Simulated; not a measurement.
# S4Nb2Sn2, PBE: a self-consistent calculation at fixed positions

Program: an electronic-structure code (development build), plane waves with its own PAW datasets. The cell matches entry 1524323 of the Crystallography Open Database, at 1.035 times its volume per atom.

## Input

Lengths are in Å, energies in eV and positions fractional. Keys for the starting density, mixing and convergence are left out.

```yaml
crystal:
  lattice:
    - [3.362756, 0.0, 0.0]
    - [-1.681378, 2.912233, 0.0]
    - [0.0, 0.0, 17.572522]
  atoms:
    - { symbol: S, position: [0.0, 0.0, 0.16] }
    - { symbol: S, position: [0.0, 0.0, 0.66] }
    - { symbol: S, position: [0.0, 0.0, 0.34] }
    - { symbol: S, position: [0.0, 0.0, 0.84] }
    - { symbol: Nb, position: [0.3333, 0.6667, 0.25] }
    - { symbol: Nb, position: [0.6666, 0.3333, 0.75] }
    - { symbol: Sn, position: [0.0, 0.0, 0.0] }
    - { symbol: Sn, position: [0.0, 0.0, 0.5] }
kpoints:
  mp_grid: { grid: [6, 6, 1], shift: [0.0, 0.0, 0.5] }
magnetization:
  spin_polarized: false
scf:
  occupations: { method: fermi_dirac }
  lower_state_search: "off"
hamiltonian:
  pseudopotentials: { kind: paw }
  xc: pbe
basis:
  ecutwfc: 420
```

## Result

- Free energy: -24768.5243 eV per cell, -3096.0655 eV per atom (its zero depends on the PAW datasets)
- Energy extrapolated to zero smearing: -24768.4699 eV per cell
- Valence electrons: 78
- k-points at the start of the run: 13
- Spin: not polarised

Electrons near each atom are the smooth valence density's integral over a sphere (radii in Å: S 1.32, Nb 1.40, Sn 1.40). The spheres may overlap, only waves up to 11 Å⁻¹ are summed, and the values aren't ionic charges.

| Atom | Electrons |
|---|---|
| S 1 | 5.46 |
| S 2 | 5.46 |
| S 3 | 5.46 |
| S 4 | 5.46 |
| Nb 5 | 11.43 |
| Nb 6 | 11.43 |
| Sn 7 | 12.06 |
| Sn 8 | 12.06 |

Long-wave Fourier components of the smooth valence density, as its integral over the cell times exp(-iG·r), in electrons:

| h k l | d, Å | Re | Im |
|---|---|---|---|
| 0 0 2 | 8.786 | -7.27 | 0.00 |
| 0 0 4 | 4.393 | 29.1 | 0.00 |
| 0 0 6 | 2.929 | 12.8 | 0.00 |
| 0 1 0 | 2.912 | 19.1 | 0.00 |
| 1 0 0 | 2.912 | 19.1 | 0.00 |
| 1 -1 0 | 2.912 | 19.1 | 0.00 |
| 0 1 1 | 2.873 | 11.1 | 0.00 |
| 0 1 -1 | 2.873 | -11.1 | 0.00 |
| 1 0 1 | 2.873 | -11.1 | 0.00 |
| 1 0 -1 | 2.873 | 11.1 | 0.00 |
| 1 -1 1 | 2.873 | 11.1 | 0.00 |
| 1 -1 -1 | 2.873 | -11.1 | 0.00 |
| 0 1 2 | 2.764 | 17.3 | 0.00 |
| 0 1 -2 | 2.764 | 17.3 | 0.00 |

This state isn't known to be the ground state.
